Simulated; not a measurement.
# La2, r2SCAN: a self-consistent calculation at fixed positions

Program: an electronic-structure code (development build), plane waves with its own PAW datasets. The cell is a known structure type with other elements put in, then strained and with its atoms displaced. It was generated, and needn't be a real material.

## Input

Lengths are in Å, energies in eV and positions fractional. Keys for the starting density, mixing and convergence are left out.

```yaml
crystal:
  lattice:
    - [1.950245, 3.396057, 0.008014]
    - [-1.934531, 3.386985, 0.011484]
    - [-0.005465, 0.017726, 6.060598]
  atoms:
    - { symbol: La, position: [0.326414, 0.318388, 0.253629] }
    - { symbol: La, position: [0.669232, 0.67451, 0.754648] }
kpoints:
  mp_grid: { grid: [5, 5, 3], shift: [0.5, 0.5, 0.0] }
magnetization:
  spin_polarized: false
scf:
  occupations: { method: fermi_dirac }
  lower_state_search: "off"
hamiltonian:
  pseudopotentials: { kind: paw }
  xc: r2scan
basis:
  ecutwfc: 500
```

## Result

- Free energy: -12529.3884 eV per cell, -6264.6942 eV per atom (its zero depends on the PAW datasets)
- Energy extrapolated to zero smearing: -12529.3406 eV per cell
- Valence electrons: 22
- k-points at the start of the run: 38
- Spin: not polarised

Electrons near each atom are the smooth valence density's integral over a sphere (radii in Å: La 1.40). The spheres may overlap, only waves up to 11 Å⁻¹ are summed, and the values aren't ionic charges.

| Atom | Electrons |
|---|---|
| La 1 | 8.20 |
| La 2 | 8.20 |

Long-wave Fourier components of the smooth valence density, as its integral over the cell times exp(-iG·r), in electrons:

| h k l | d, Å | Re | Im |
|---|---|---|---|
| 0 0 1 | 6.061 | 0.05 | 0.00 |
| 1 1 0 | 3.392 | -5.55 | -0.20 |
| 1 0 0 | 3.378 | -4.47 | -0.06 |
| 0 1 0 | 3.364 | -4.10 | -0.09 |
| 0 0 2 | 3.030 | -7.87 | 0.41 |
| 1 1 1 | 2.967 | 6.21 | 0.06 |
| 1 1 -1 | 2.952 | -6.18 | -0.38 |
| 1 0 1 | 2.952 | -6.70 | 0.08 |
| 1 0 -1 | 2.949 | 6.66 | 0.27 |
| 0 1 1 | 2.947 | -6.82 | 0.03 |
| 0 1 -1 | 2.936 | 6.76 | 0.33 |
| 1 1 2 | 2.266 | 2.63 | -0.04 |
| 1 0 2 | 2.257 | 2.06 | -0.08 |
| 0 1 2 | 2.257 | 1.90 | -0.06 |

This state isn't known to be the ground state.
